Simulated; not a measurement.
# Ba12N8Ge8, a composed functional: a self-consistent calculation at fixed positions

Program: an electronic-structure code (development build), plane waves with its own PAW datasets. The cell is strained, with displaced atoms. It was generated, and needn't be a real material.

## Input

Lengths are in Å, energies in eV and positions fractional. Keys for the starting density, mixing and convergence are left out.

```yaml
crystal:
  lattice:
    - [9.667533, 0.053208, -0.126497]
    - [0.044766, 8.235717, -0.011631]
    - [-4.191733, -0.035748, 9.440282]
  atoms:
    - { symbol: Ba, position: [0.030527, 0.127, 0.173756] }
    - { symbol: Ba, position: [0.023551, 0.619643, 0.167669] }
    - { symbol: Ba, position: [0.969171, 0.37097, 0.824146] }
    - { symbol: Ba, position: [0.978273, 0.87596, 0.832551] }
    - { symbol: "N", position: [0.073256, 0.123641, 0.681883] }
    - { symbol: "N", position: [0.069956, 0.613583, 0.675233] }
    - { symbol: "N", position: [0.924728, 0.374579, 0.325032] }
    - { symbol: "N", position: [0.92906, 0.880037, 0.324961] }
    - { symbol: "N", position: [0.186588, 0.127314, 0.001203] }
    - { symbol: "N", position: [0.180341, 0.623156, 0.001458] }
    - { symbol: "N", position: [0.814398, 0.374482, 0.995762] }
    - { symbol: "N", position: [0.814432, 0.871641, 0.001118] }
    - { symbol: Ge, position: [0.2505, 0.132242, 0.849502] }
    - { symbol: Ge, position: [0.249448, 0.619098, 0.844481] }
    - { symbol: Ge, position: [0.749677, 0.37751, 0.156146] }
    - { symbol: Ge, position: [0.744939, 0.87449, 0.146509] }
    - { symbol: Ge, position: [0.415953, 0.124439, 0.443545] }
    - { symbol: Ge, position: [0.42073, 0.625949, 0.445851] }
    - { symbol: Ge, position: [0.582643, 0.369446, 0.554434] }
    - { symbol: Ge, position: [0.576192, 0.880048, 0.554446] }
    - { symbol: Ba, position: [0.612279, 0.129117, 0.852734] }
    - { symbol: Ba, position: [0.615433, 0.627464, 0.863403] }
    - { symbol: Ba, position: [0.39242, 0.370451, 0.152205] }
    - { symbol: Ba, position: [0.389157, 0.879283, 0.141894] }
    - { symbol: Ba, position: [0.815578, 0.127854, 0.440759] }
    - { symbol: Ba, position: [0.809064, 0.624742, 0.444467] }
    - { symbol: Ba, position: [0.189584, 0.375831, 0.560918] }
    - { symbol: Ba, position: [0.184395, 0.879962, 0.566388] }
kpoints:
  mp_grid: { grid: [2, 3, 2], shift: [0.5, 0.5, 0.0] }
magnetization:
  spin_polarized: false
scf:
  occupations: { method: cold, width: 0.1505 }
  lower_state_search: "off"
hamiltonian:
  pseudopotentials: { kind: paw }
  xc: { exchange: r2scan, correlation: pbe }
basis:
  ecutwfc: 500
```

## Result

- Free energy: -109085.2628 eV per cell, -3895.9022 eV per atom (its zero depends on the PAW datasets)
- Energy extrapolated to zero smearing: -109085.2706 eV per cell
- Valence electrons: 272
- k-points at the start of the run: 6
- Spin: not polarised

Electrons near each atom are the smooth valence density's integral over a sphere (radii in Å: Ba 1.40, N 1.02, Ge 1.40). The spheres may overlap, only waves up to 11 Å⁻¹ are summed, and the values aren't ionic charges.

| Atom | Electrons |
|---|---|
| Ba 1 | 7.38 |
| Ba 2 | 7.40 |
| Ba 3 | 7.40 |
| Ba 4 | 7.39 |
| N 5 | 4.83 |
| N 6 | 4.81 |
| N 7 | 4.82 |
| N 8 | 4.74 |
| N 9 | 4.80 |
| N 10 | 4.73 |
| N 11 | 4.75 |
| N 12 | 4.81 |
| Ge 13 | 13.48 |
| Ge 14 | 13.32 |
| Ge 15 | 13.37 |
| Ge 16 | 13.35 |
| Ge 17 | 12.92 |
| Ge 18 | 12.86 |
| Ge 19 | 12.89 |
| Ge 20 | 12.89 |
| Ba 21 | 7.36 |
| Ba 22 | 7.37 |
| Ba 23 | 7.36 |
| Ba 24 | 7.36 |
| Ba 25 | 7.39 |
| Ba 26 | 7.38 |
| Ba 27 | 7.38 |
| Ba 28 | 7.39 |

Long-wave Fourier components of the smooth valence density, as its integral over the cell times exp(-iG·r), in electrons:

| h k l | d, Å | Re | Im |
|---|---|---|---|
| 0 0 1 | 9.385 | -3.11 | 0.48 |
| 1 0 0 | 8.784 | -0.84 | 0.13 |
| 1 0 -1 | 8.398 | -0.16 | -0.73 |
| 0 1 0 | 8.235 | -0.29 | -2.62 |
| 0 1 -1 | 6.198 | -0.41 | 1.33 |
| 0 1 1 | 6.182 | 0.01 | 0.96 |
| 1 1 0 | 6.035 | -2.01 | -1.06 |
| 1 -1 0 | 5.981 | -0.15 | -0.60 |
| 1 1 -1 | 5.912 | -0.33 | 0.19 |
| 1 -1 -1 | 5.848 | 2.44 | 0.72 |
| 1 0 1 | 5.388 | 61.2 | 1.69 |
| 1 0 -2 | 5.122 | -54.5 | 1.41 |
| 2 0 -1 | 4.827 | -82.8 | -0.97 |
| 0 0 2 | 4.692 | 26.8 | -0.23 |

This state isn't known to be the ground state.
